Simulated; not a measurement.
# Pr2Bi6Yb2, PBE: a self-consistent calculation at fixed positions

Program: an electronic-structure code (development build), plane waves with its own PAW datasets. The cell is a known structure type with other elements put in, then strained and with its atoms displaced. It was generated, and needn't be a real material.

## Input

Lengths are in Å, energies in eV and positions fractional. Keys for the starting density, mixing and convergence are left out.

```yaml
crystal:
  lattice:
    - [4.218789, -0.094014, -0.089944]
    - [2.262209, -6.873316, 0.01852]
    - [0.221052, 0.096, -10.363335]
  atoms:
    - { symbol: Pr, position: [0.770879, 0.511604, 0.74974], spin: 2.0 }
    - { symbol: Pr, position: [0.242393, 0.489064, 0.255231], spin: -2.0 }
    - { symbol: Bi, position: [0.375933, 0.297176, 0.936737], spin: 0.0 }
    - { symbol: Bi, position: [0.652899, 0.707119, 0.433974], spin: 0.0 }
    - { symbol: Bi, position: [0.641773, 0.726243, 0.065927], spin: 0.0 }
    - { symbol: Bi, position: [0.362398, 0.283806, 0.565449], spin: 0.0 }
    - { symbol: Yb, position: [0.994329, 0.011665, 0.008696], spin: 1.0 }
    - { symbol: Yb, position: [0.997176, 0.989547, 0.502299], spin: -1.0 }
    - { symbol: Bi, position: [0.053727, 0.83004, 0.745445], spin: 0.0 }
    - { symbol: Bi, position: [0.914094, 0.178562, 0.246425], spin: 0.0 }
kpoints:
  mp_grid: { grid: [5, 3, 2], shift: [0.5, 0.0, 0.0] }
magnetization:
  spin_polarized: true
scf:
  occupations: { method: fermi_dirac }
hamiltonian:
  pseudopotentials: { kind: paw }
  xc: pbe
basis:
  ecutwfc: 420
```

## Result

- Free energy: -115840.3877 eV per cell, -11584.0388 eV per atom (its zero depends on the PAW datasets)
- Energy extrapolated to zero smearing: -115840.0500 eV per cell
- Valence electrons: 164
- k-points at the start of the run: 16
- Spin: collinear
- Total spin moment of the cell: about 0.0 μB

Electrons near each atom are the smooth valence density's integral over a sphere (radii in Å: Pr 1.40, Bi 1.40, Yb 1.40). The spheres may overlap, only waves up to 11 Å⁻¹ are summed, and the values aren't ionic charges. The spin moments are the program's own, from other spheres that don't overlap.

| Atom | Electrons | Spin moment, μB |
|---|---|---|
| Pr 1 | 10.52 | 1.99 |
| Pr 2 | 10.53 | -1.98 |
| Bi 3 | 12.96 | -0.02 |
| Bi 4 | 13.00 | 0.02 |
| Bi 5 | 12.94 | 0.02 |
| Bi 6 | 12.97 | -0.02 |
| Yb 7 | 22.29 | -0.01 |
| Yb 8 | 22.27 | 0.00 |
| Bi 9 | 13.06 | -0.02 |
| Bi 10 | 13.10 | 0.01 |

Long-wave Fourier components of the smooth valence density, as its integral over the cell times exp(-iG·r), in electrons:

| h k l | d, Å | Re | Im |
|---|---|---|---|
| 0 0 1 | 10.355 | -0.46 | -1.19 |
| 0 1 0 | 6.820 | 22.3 | -0.21 |
| 0 1 -1 | 5.749 | 5.03 | -2.40 |
| 0 1 1 | 5.644 | -3.71 | -3.64 |
| 0 0 2 | 5.177 | 30.9 | -3.69 |
| 0 1 -2 | 4.164 | 38.3 | 5.10 |
| 0 1 2 | 4.085 | 37.6 | -5.17 |
| 1 1 0 | 4.077 | 27.2 | 4.00 |
| 1 0 0 | 3.975 | 31.5 | 4.19 |
| 1 1 1 | 3.841 | -9.03 | -2.87 |
| 1 0 1 | 3.770 | 4.47 | 1.08 |
| 1 1 -1 | 3.748 | 10.9 | -0.38 |
| 1 0 -1 | 3.654 | -6.86 | 0.65 |
| 0 0 3 | 3.452 | 1.01 | -2.34 |

This state isn't known to be the ground state. An open f shell has many self-consistent states, and a run often ends in a higher one.
